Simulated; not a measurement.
# Tb4Pb12, a composed functional: a self-consistent calculation at fixed positions

Program: an electronic-structure code (development build), plane waves with its own PAW datasets. The cell is a slab in vacuum. It was generated, and needn't be a real material.

## Input

Lengths are in Å, energies in eV and positions fractional. Keys for the starting density, mixing and convergence are left out.

```yaml
crystal:
  lattice:
    - [4.913208, 0.0, 0.0]
    - [0.007075, -4.907513, 0.0]
    - [0.0, 0.0, 34.62476]
  atoms:
    - { symbol: Tb, position: [0.973452, 0.033008, 0.31424637] }
    - { symbol: Tb, position: [0.988534, 0.988333, 0.46592231] }
    - { symbol: Tb, position: [0.98619, 0.991163, 0.60391358] }
    - { symbol: Tb, position: [0.0218, 0.986541, 0.74382804] }
    - { symbol: Pb, position: [0.096658, 0.547412, 0.24548907] }
    - { symbol: Pb, position: [0.054721, 0.54743, 0.39305553] }
    - { symbol: Pb, position: [0.973679, 0.545962, 0.53547082] }
    - { symbol: Pb, position: [0.974885, 0.576848, 0.66708187] }
    - { symbol: Pb, position: [0.552291, 0.428299, 0.32195079] }
    - { symbol: Pb, position: [0.497178, 0.517728, 0.46826101] }
    - { symbol: Pb, position: [0.497242, 0.50118, 0.61494985] }
    - { symbol: Pb, position: [0.465317, 0.531953, 0.75451093] }
    - { symbol: Pb, position: [0.411168, 0.954017, 0.24582691] }
    - { symbol: Pb, position: [0.567001, 0.95857, 0.39382345] }
    - { symbol: Pb, position: [0.568383, 0.968631, 0.52749457] }
    - { symbol: Pb, position: [0.478376, 0.992375, 0.69223288] }
kpoints:
  mp_grid: { grid: [4, 4, 1], shift: [0.5, 0.0, 0.0] }
magnetization:
  spin_polarized: false
scf:
  occupations: { method: fermi_dirac }
hamiltonian:
  pseudopotentials: { kind: paw }
  xc:
    exchange: { pbe: { weight: 1.0, kappa: 0.976, mu: 0.1491 } }
    correlation: lyp
efield:
  axis: 3
  dipole_correction: true
basis:
  ecutwfc: 420
```

## Result

- Free energy: -180641.4096 eV per cell, -11290.0881 eV per atom (its zero depends on the PAW datasets)
- Energy extrapolated to zero smearing: -180639.6641 eV per cell
- Valence electrons: 244
- k-points at the start of the run: 8
- Spin: not polarised

Electrons near each atom are the smooth valence density's integral over a sphere (radii in Å: Tb 1.40, Pb 1.40). The spheres may overlap, only waves up to 11 Å⁻¹ are summed, and the values aren't ionic charges.

| Atom | Electrons |
|---|---|
| Tb 1 | 16.88 |
| Tb 2 | 16.90 |
| Tb 3 | 16.86 |
| Tb 4 | 16.89 |
| Pb 5 | 12.14 |
| Pb 6 | 12.05 |
| Pb 7 | 12.12 |
| Pb 8 | 12.13 |
| Pb 9 | 12.07 |
| Pb 10 | 12.09 |
| Pb 11 | 12.07 |
| Pb 12 | 12.05 |
| Pb 13 | 12.16 |
| Pb 14 | 12.06 |
| Pb 15 | 12.16 |
| Pb 16 | 12.12 |

Long-wave Fourier components of the smooth valence density, as its integral over the cell times exp(-iG·r), in electrons:

| h k l | d, Å | Re | Im |
|---|---|---|---|
| 0 0 1 | 34.625 | -132 | 2.26 |
| 0 0 2 | 17.312 | -30.4 | -1.29 |
| 0 0 3 | 11.542 | 32.0 | -1.65 |
| 0 0 4 | 8.656 | 34.9 | 1.66 |
| 0 0 5 | 6.925 | -17.5 | -1.26 |
| 0 0 6 | 5.771 | -22.4 | 9.54 |
| 0 0 7 | 4.946 | -4.40 | -20.0 |
| 1 0 0 | 4.913 | 19.1 | -0.87 |
| 0 1 0 | 4.907 | 20.4 | 21.7 |
| 1 0 1 | 4.864 | -16.3 | -10.8 |
| 1 0 -1 | 4.864 | -9.95 | -12.5 |
| 0 1 1 | 4.859 | -17.2 | -10.1 |
| 0 1 -1 | 4.859 | -3.88 | -13.7 |
| 1 0 2 | 4.726 | -1.31 | 15.6 |

This state isn't known to be the ground state.
